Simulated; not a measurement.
# Pd2F6, PBE +U: a self-consistent calculation at fixed positions

Program: an electronic-structure code (development build), plane waves with its own PAW datasets. The cell is a known structure type with other elements put in, at an estimated volume. It was generated, and needn't be a real material.

## Input

Lengths are in Å, energies in eV and positions fractional. Keys for the starting density, mixing and convergence are left out.

```yaml
crystal:
  lattice:
    - [0.0, -2.762356, 4.070972]
    - [2.238465, -1.618592, -4.070972]
    - [3.167785, 1.618592, 4.070972]
  atoms:
    - { symbol: Pd, position: [0.0, 0.0, 0.0], spin: 1, spin_axis: [1.0, 0.0, 0.0] }
    - { symbol: Pd, position: [0.5, 0.5, 0.5], spin: 1, spin_axis: [-0.5, 0.86602, 0.0] }
    - { symbol: F, position: [0.417, 0.917, 0.75] }
    - { symbol: F, position: [0.083, 0.25, 0.75] }
    - { symbol: F, position: [0.75, 0.583, 0.75] }
    - { symbol: F, position: [0.583, 0.083, 0.25] }
    - { symbol: F, position: [0.917, 0.75, 0.25] }
    - { symbol: F, position: [0.25, 0.417, 0.25] }
kpoints:
  mp_grid: { grid: [5, 5, 4], shift: [0.0, 0.0, 0.5] }
magnetization:
  noncollinear: true
  spin_orbit: false
scf:
  occupations: { method: methfessel_paxton, width: 0.0465 }
hamiltonian:
  pseudopotentials: { kind: paw }
  xc: pbe
  hubbard:
    projectors: all-electron-ortho-atomic
    sites: [{ species: Pd, l: d, u: 1.61, j: 0.41 }]
basis:
  ecutwfc: 420
```

## Result

- Free energy: -18787.8947 eV per cell, -2348.4868 eV per atom (its zero depends on the PAW datasets)
- Energy extrapolated to zero smearing: -18787.8946 eV per cell
- Valence electrons: 78
- k-points at the start of the run: 50
- Spin: spinor wavefunctions
- Total spin moment of the cell: about (1.0, 1.7, 0.0) μB

Electrons near each atom are the smooth valence density's integral over a sphere (radii in Å: Pd 1.40, F 0.96). The spheres may overlap, only waves up to 11 Å⁻¹ are summed, and the values aren't ionic charges. The spin moments are the program's own, under a smooth weight round each atom that overlaps its neighbours', so an atom can show some of a neighbour's spin and they needn't add up to the total.

| Atom | Electrons | Spin moment (x, y, z), μB |
|---|---|---|
| Pd 1 | 17.52 | 0.35, 0.60, 0.00 |
| Pd 2 | 17.52 | 0.35, 0.60, 0.00 |
| F 3 | 6.68 | 0.07, 0.13, 0.00 |
| F 4 | 6.69 | 0.07, 0.13, 0.00 |
| F 5 | 6.69 | 0.07, 0.13, 0.00 |
| F 6 | 6.68 | 0.07, 0.13, 0.00 |
| F 7 | 6.69 | 0.07, 0.13, 0.00 |
| F 8 | 6.69 | 0.07, 0.13, 0.00 |

Eigenvalues of the Hubbard occupation matrices (spin and orbital together):

- Pd 1 4d: 0.39 0.39 0.73 0.73 0.97 0.97 0.99 0.99 0.99 0.99
- Pd 2 4d: 0.39 0.39 0.73 0.73 0.97 0.97 0.99 0.99 0.99 0.99

Long-wave Fourier components of the smooth valence density, as the integral over the cell of the density times exp(-iG·r), in electrons:

| h k l | d, Å | Re | Im |
|---|---|---|---|
| 1 0 1 | 3.625 | 25.7 | 0.00 |
| 1 -1 0 | 3.625 | 25.7 | 0.00 |
| 0 1 -1 | 3.625 | 25.7 | 0.00 |
| 1 0 -1 | 2.681 | 20.8 | 0.00 |
| 0 1 1 | 2.681 | 20.8 | 0.00 |
| 1 -1 2 | 2.681 | 20.8 | 0.00 |
| 1 1 0 | 2.460 | 4.88 | 0.00 |
| 2 -1 1 | 2.460 | 4.88 | 0.00 |
| 1 -2 1 | 2.460 | 4.88 | 0.00 |
| 0 0 2 | 2.300 | -9.28 | 0.00 |
| 2 -1 0 | 2.169 | 22.3 | 0.00 |
| 1 1 -1 | 2.169 | -22.3 | 0.00 |
| 1 1 1 | 2.169 | 22.3 | 0.00 |
| 2 -1 2 | 2.169 | -22.3 | 0.00 |

This state isn't known to be the ground state.
